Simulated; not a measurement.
# Ti2O6Th, revPBE: a self-consistent calculation at fixed positions

Program: an electronic-structure code (development build), plane waves with its own PAW datasets. The cell is disordered. It was generated, and needn't be a real material.

## Input

Lengths are in Å, energies in eV and positions fractional. Keys for the starting density, mixing and convergence are left out.

```yaml
crystal:
  lattice:
    - [4.713551, 0.812403, -0.195581]
    - [-1.155831, 4.52612, 0.976001]
    - [-0.014957, 1.003735, 6.011764]
  atoms:
    - { symbol: Ti, position: [0.576544, 0.892825, 0.500302] }
    - { symbol: Ti, position: [0.296024, 0.435732, 0.356468] }
    - { symbol: O, position: [0.364575, 0.52798, 0.840921] }
    - { symbol: O, position: [0.104692, 0.634734, 0.994925] }
    - { symbol: Th, position: [0.852645, 0.281116, 0.791028] }
    - { symbol: O, position: [0.900087, 0.214928, 0.230284] }
    - { symbol: O, position: [0.093129, 0.849762, 0.697378] }
    - { symbol: O, position: [0.336914, 0.142685, 0.017613] }
    - { symbol: O, position: [0.392734, 0.896207, 0.865135] }
kpoints:
  mp_grid: { grid: [4, 4, 3], shift: [0.5, 0.5, 0.5] }
magnetization:
  spin_polarized: false
scf:
  occupations: { method: fermi_dirac }
  lower_state_search: "off"
hamiltonian:
  pseudopotentials: { kind: paw }
  xc: revpbe
basis:
  ecutwfc: 420
```

## Result

- Free energy: -21648.6484 eV per cell, -2405.4054 eV per atom (its zero depends on the PAW datasets)
- Energy extrapolated to zero smearing: -21648.4895 eV per cell
- Valence electrons: 72
- k-points at the start of the run: 24
- Spin: not polarised

Electrons near each atom are the smooth valence density's integral over a sphere (radii in Å: Ti 1.40, O 0.95, Th 1.40). The spheres may overlap, only waves up to 11 Å⁻¹ are summed, and the values aren't ionic charges.

| Atom | Electrons |
|---|---|
| Ti 1 | 10.67 |
| Ti 2 | 10.53 |
| O 3 | 5.51 |
| O 4 | 5.50 |
| Th 5 | 8.43 |
| O 6 | 5.47 |
| O 7 | 5.51 |
| O 8 | 5.43 |
| O 9 | 5.50 |

Long-wave Fourier components of the smooth valence density, as its integral over the cell times exp(-iG·r), in electrons:

| h k l | d, Å | Re | Im |
|---|---|---|---|
| 0 0 1 | 5.689 | 2.16 | 8.12 |
| 1 0 0 | 4.769 | -4.10 | -13.6 |
| 0 1 0 | 4.438 | 0.49 | -1.65 |
| 0 1 1 | 4.333 | -12.6 | 0.58 |
| 1 0 1 | 3.686 | 5.95 | -7.95 |
| 1 0 -1 | 3.624 | 6.04 | -7.12 |
| 1 -1 0 | 3.398 | -9.25 | 13.6 |
| 1 -1 -1 | 3.327 | -13.7 | -3.87 |
| 1 1 0 | 3.117 | -0.15 | 3.81 |
| 1 1 1 | 3.099 | 8.73 | 3.99 |
| 0 1 -1 | 3.014 | 6.70 | -7.99 |
| 0 1 2 | 2.917 | 7.27 | -0.79 |
| 0 0 2 | 2.845 | 1.06 | 11.8 |
| 1 -1 1 | 2.630 | 1.99 | -15.0 |

This state isn't known to be the ground state.
